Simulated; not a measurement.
# CrO3Ca, PBEsol +U: a self-consistent calculation at fixed positions

Program: an electronic-structure code (development build), plane waves with its own PAW datasets. The cell is a known structure type with other elements put in, at an estimated volume. It was generated, and needn't be a real material.

## Input

Lengths are in Å, energies in eV and positions fractional. Keys for the starting density, mixing and convergence are left out.

```yaml
crystal:
  lattice:
    - [3.86146742, 0.0, 0.0]
    - [0.0, 3.86146742, 0.0]
    - [0.0, 0.0, 3.86146742]
  atoms:
    - { symbol: Cr, position: [0.0, 0.0, 0.0], spin: -0.11 }
    - { symbol: O, position: [0.5, 0.0, 0.0] }
    - { symbol: O, position: [0.0, 0.5, 0.0] }
    - { symbol: O, position: [0.0, 0.0, 0.5] }
    - { symbol: Ca, position: [0.5, 0.5, 0.5] }
kpoints:
  mp_grid: { grid: [5, 5, 5], shift: [0.0, 0.0, 0.0] }
magnetization:
  spin_polarized: true
scf:
  occupations: { method: fermi_dirac, width: 0.0181 }
hamiltonian:
  pseudopotentials: { kind: paw }
  xc: pbesol
  hubbard:
    projectors: all-electron-ortho-atomic
    sites: [{ species: Cr, l: d, u_eff: 2.17 }]
basis:
  ecutwfc: 420
```

## Result

- Free energy: -6827.6059 eV per cell, -1365.5212 eV per atom (its zero depends on the PAW datasets)
- Valence electrons: 42
- Spin: collinear
- Total spin moment of the cell: about -2.0 μB

Electrons near each atom are the smooth valence density's integral over a sphere (radii in Å: Cr 1.40, O 0.95, Ca 1.40). The spheres may overlap, only waves up to 11 Å⁻¹ are summed, and the values aren't ionic charges. The spin moments are the program's own, from other spheres that don't overlap.

| Atom | Electrons | Spin moment, μB |
|---|---|---|
| Cr 1 | 14.46 | -1.76 |
| O 2 | 5.67 | 0.04 |
| O 3 | 5.67 | 0.04 |
| O 4 | 5.67 | 0.04 |
| Ca 5 | 8.34 | -0.01 |

Eigenvalues of the Hubbard occupation matrices (spin up; spin down):

- Cr 1 3d: 0.17 0.17 0.20 0.31 0.31; 0.38 0.38 0.62 0.92 0.92

Long-wave Fourier components of the smooth valence density, as the integral over the cell of the density times exp(-iG·r), in electrons:

| h k l | d, Å | Re | Im |
|---|---|---|---|
| 0 0 1 | 3.861 | 8.93 | 0.00 |
| 0 1 0 | 3.861 | 8.93 | 0.00 |
| 1 0 0 | 3.861 | 8.93 | 0.00 |
| 0 1 1 | 2.731 | 9.51 | 0.00 |
| 0 1 -1 | 2.731 | 9.56 | 0.00 |
| 1 0 1 | 2.731 | 9.51 | 0.00 |
| 1 0 -1 | 2.731 | 9.56 | 0.00 |
| 1 1 0 | 2.731 | 9.56 | 0.00 |
| 1 -1 0 | 2.731 | 9.51 | 0.00 |
| 1 1 1 | 2.229 | -7.19 | 0.00 |
| 1 1 -1 | 2.229 | -7.20 | 0.00 |
| 1 -1 1 | 2.229 | -7.19 | 0.00 |
| 1 -1 -1 | 2.229 | -7.19 | 0.00 |
| 0 0 2 | 1.931 | 18.2 | 0.00 |

This state isn't known to be the ground state.
